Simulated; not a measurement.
# P8C2, a composed functional: a self-consistent calculation at fixed positions

Program: an electronic-structure code (development build), plane waves with its own PAW datasets. The cell is a known structure type with other elements put in, at an estimated volume. It was generated, and needn't be a real material.

## Input

Lengths are in Å, energies in eV and positions fractional. Keys for the starting density, mixing and convergence are left out.

```yaml
crystal:
  lattice:
    - [0.0, 4.958624, 0.0]
    - [4.840971, -2.479312, 0.0]
    - [0.086328, 2.479312, -8.391656]
  atoms:
    - { symbol: P, position: [0.252, 0.816, 0.606] }
    - { symbol: P, position: [0.042, 0.684, 0.894] }
    - { symbol: P, position: [0.748, 0.184, 0.394] }
    - { symbol: P, position: [0.958, 0.316, 0.106] }
    - { symbol: C, position: [0.323, 0.75, 0.75] }
    - { symbol: C, position: [0.677, 0.25, 0.25] }
    - { symbol: P, position: [0.394, 0.502, 0.714] }
    - { symbol: P, position: [0.606, 0.998, 0.786] }
    - { symbol: P, position: [0.606, 0.498, 0.286] }
    - { symbol: P, position: [0.394, 0.002, 0.214] }
kpoints:
  mp_grid: { grid: [4, 4, 2], shift: [0.0, 0.0, 0.5] }
magnetization:
  spin_polarized: false
scf:
  occupations: { method: fermi_dirac }
  lower_state_search: "off"
hamiltonian:
  pseudopotentials: { kind: paw }
  xc: { exchange: r2scan, correlation: pbesol }
basis:
  ecutwfc: 500
```

## Result

- Free energy: -6572.7789 eV per cell, -657.2779 eV per atom (its zero depends on the PAW datasets)
- Energy extrapolated to zero smearing: -6572.6942 eV per cell
- Valence electrons: 48
- k-points at the start of the run: 16
- Spin: not polarised

Electrons near each atom are the smooth valence density's integral over a sphere (radii in Å: P 1.39, C 1.06). The spheres may overlap, only waves up to 11 Å⁻¹ are summed, and the values aren't ionic charges.

| Atom | Electrons |
|---|---|
| P 1 | 5.27 |
| P 2 | 5.27 |
| P 3 | 5.27 |
| P 4 | 5.27 |
| C 5 | 5.87 |
| C 6 | 5.87 |
| P 7 | 5.23 |
| P 8 | 5.22 |
| P 9 | 5.23 |
| P 10 | 5.22 |

Long-wave Fourier components of the smooth valence density, as its integral over the cell times exp(-iG·r), in electrons:

| h k l | d, Å | Re | Im |
|---|---|---|---|
| 1 0 1 | 4.273 | 14.5 | 0.00 |
| 1 -1 0 | 4.273 | -14.5 | 0.00 |
| 1 0 0 | 4.263 | -6.24 | 0.00 |
| 1 -1 1 | 4.263 | -6.24 | 0.00 |
| 0 1 1 | 4.212 | -13.8 | 0.00 |
| 0 0 2 | 4.196 | -13.7 | 0.00 |
| 0 1 -1 | 4.175 | 11.9 | 0.00 |
| 1 0 2 | 3.473 | 4.09 | 0.00 |
| 1 -1 -1 | 3.473 | 4.08 | 0.00 |
| 1 0 -1 | 3.457 | -4.98 | 0.00 |
| 1 -1 2 | 3.457 | 4.98 | 0.00 |
| 1 0 3 | 2.678 | -2.15 | 0.00 |
| 1 -1 -2 | 2.678 | 2.15 | 0.00 |
| 1 1 1 | 2.674 | -4.99 | 0.00 |

This state isn't known to be the ground state.
